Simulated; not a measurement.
# Cs2Cl4Pd2, a composed functional: a self-consistent calculation at fixed positions

Program: an electronic-structure code (development build), plane waves with its own PAW datasets. The cell is a known structure type with other elements put in, at an estimated volume. It was generated, and needn't be a real material.

## Input

Lengths are in Å, energies in eV and positions fractional. Keys for the starting density, mixing and convergence are left out.

```yaml
crystal:
  lattice:
    - [4.36487526, 0.0, 0.0]
    - [2.18243763, -9.58034937, 0.0]
    - [0.0, 0.0, -5.67365935]
  atoms:
    - { symbol: Cs, position: [0.583, 0.834, 0.75] }
    - { symbol: Cs, position: [0.417, 0.166, 0.25] }
    - { symbol: Cl, position: [0.2199, 0.5602, 0.75] }
    - { symbol: Cl, position: [0.7801, 0.4398, 0.25] }
    - { symbol: Pd, position: [0.8001, 0.3998, 0.75] }
    - { symbol: Pd, position: [0.1999, 0.6002, 0.25] }
    - { symbol: Cl, position: [0.9295, 0.141, 0.75] }
    - { symbol: Cl, position: [0.0705, 0.859, 0.25] }
kpoints:
  mp_grid: { grid: [4, 2, 3], shift: [0.0, 0.5, 0.5] }
magnetization:
  spin_polarized: false
scf:
  occupations: { method: fermi_dirac }
  lower_state_search: "off"
hamiltonian:
  pseudopotentials: { kind: paw }
  xc: { exchange: { b88: 0.29, rpbe: 0.71 }, correlation: pbe }
basis:
  ecutwfc: 420
```

## Result

- Free energy: -29675.8986 eV per cell, -3709.4873 eV per atom (its zero depends on the PAW datasets)
- Energy extrapolated to zero smearing: -29675.7762 eV per cell
- Valence electrons: 82
- k-points at the start of the run: 8
- Spin: not polarised

Electrons near each atom are the smooth valence density's integral over a sphere (radii in Å: Cs 1.40, Cl 1.28, Pd 1.40). The spheres may overlap, only waves up to 11 Å⁻¹ are summed, and the values aren't ionic charges.

| Atom | Electrons |
|---|---|
| Cs 1 | 6.71 |
| Cs 2 | 6.71 |
| Cl 3 | 6.17 |
| Cl 4 | 6.17 |
| Pd 5 | 16.96 |
| Pd 6 | 16.96 |
| Cl 7 | 6.23 |
| Cl 8 | 6.23 |

Long-wave Fourier components of the smooth valence density, as its integral over the cell times exp(-iG·r), in electrons:

| h k l | d, Å | Re | Im |
|---|---|---|---|
| 0 1 0 | 9.580 | -23.7 | 0.00 |
| 0 1 1 | 4.882 | 12.5 | 0.00 |
| 0 1 -1 | 4.882 | -12.5 | 0.00 |
| 0 2 0 | 4.790 | 9.29 | 0.00 |
| 1 0 0 | 4.256 | 11.3 | 0.00 |
| 1 1 0 | 4.256 | 11.3 | 0.00 |
| 0 2 1 | 3.660 | -17.7 | 0.00 |
| 0 2 -1 | 3.660 | 17.7 | 0.00 |
| 1 2 0 | 3.604 | -23.9 | 0.00 |
| 1 -1 0 | 3.604 | -23.9 | 0.00 |
| 1 0 1 | 3.405 | -23.4 | 0.00 |
| 1 0 -1 | 3.405 | 23.4 | 0.00 |
| 1 1 1 | 3.405 | 23.4 | 0.00 |
| 1 1 -1 | 3.405 | -23.4 | 0.00 |

This state isn't known to be the ground state.
